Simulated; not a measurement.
# MgCl2O2H4Pt, a composed functional: a self-consistent calculation at fixed positions

Program: an electronic-structure code (development build), plane waves with its own PAW datasets. The cell is a crystal's, with a point defect. It was generated, and needn't be a real material.

## Input

Lengths are in Å, energies in eV and positions fractional. Keys for the starting density, mixing and convergence are left out.

```yaml
crystal:
  lattice:
    - [3.860197, 4.309373, -0.018723]
    - [3.967554, -4.402384, 0.030471]
    - [0.568249, 0.013892, -3.741047]
  atoms:
    - { symbol: Mg, position: [0.017981, 0.00566, 0.999139] }
    - { symbol: Cl, position: [0.254179, 0.236988, 0.433647] }
    - { symbol: Cl, position: [0.76991, 0.753404, 0.574512] }
    - { symbol: O, position: [0.246894, 0.76942, 0.972849] }
    - { symbol: O, position: [0.777121, 0.246631, 0.999218] }
    - { symbol: H, position: [0.405053, 0.802751, 0.975009] }
    - { symbol: H, position: [0.206765, 0.58798, 0.008531] }
    - { symbol: H, position: [0.573095, 0.193495, 0.02989] }
    - { symbol: H, position: [0.81532, 0.427771, 0.977544] }
    - { symbol: Pt, position: [0.429416, 0.521408, 0.851482] }
kpoints:
  mp_grid: { grid: [3, 3, 5], shift: [0.5, 0.5, 0.0] }
magnetization:
  spin_polarized: false
scf:
  occupations: { method: fermi_dirac, width: 0.0979 }
  lower_state_search: "off"
hamiltonian:
  pseudopotentials: { kind: paw }
  xc: { exchange: r2scan, correlation: pbe }
basis:
  ecutwfc: 500
```

## Result

- Free energy: -17828.9789 eV per cell, -1782.8979 eV per atom (its zero depends on the PAW datasets)
- Energy extrapolated to zero smearing: -17828.9738 eV per cell
- Valence electrons: 58
- k-points at the start of the run: 23
- Spin: not polarised

Electrons near each atom are the smooth valence density's integral over a sphere (radii in Å: Mg 1.40, Cl 1.28, O 0.95, H 0.66, Pt 1.40). The spheres may overlap, only waves up to 11 Å⁻¹ are summed, and the values aren't ionic charges.

| Atom | Electrons |
|---|---|
| Mg 1 | 8.98 |
| Cl 2 | 6.30 |
| Cl 3 | 6.35 |
| O 4 | 6.15 |
| O 5 | 5.82 |
| H 6 | 1.25 |
| H 7 | 1.08 |
| H 8 | 0.65 |
| H 9 | 0.81 |
| Pt 10 | 17.53 |

Long-wave Fourier components of the smooth valence density, as its integral over the cell times exp(-iG·r), in electrons:

| h k l | d, Å | Re | Im |
|---|---|---|---|
| 0 1 0 | 5.860 | -6.33 | 1.83 |
| 1 0 0 | 5.713 | -4.61 | -7.92 |
| 1 -1 0 | 4.355 | 17.4 | 6.30 |
| 1 1 0 | 3.869 | 21.7 | 2.05 |
| 0 0 1 | 3.742 | 19.4 | 11.5 |
| 0 1 1 | 3.316 | -5.75 | -8.71 |
| 1 0 1 | 3.313 | 2.32 | -12.1 |
| 0 1 -1 | 3.013 | 5.22 | 9.40 |
| 1 0 -1 | 2.974 | -0.45 | 3.80 |
| 0 2 0 | 2.930 | 1.55 | -2.97 |
| 1 1 1 | 2.915 | 25.5 | 8.38 |
| 2 0 0 | 2.856 | -2.04 | 8.97 |
| 1 -1 1 | 2.854 | -8.08 | 10.2 |
| 1 -1 -1 | 2.822 | 1.09 | -2.60 |

This state isn't known to be the ground state.
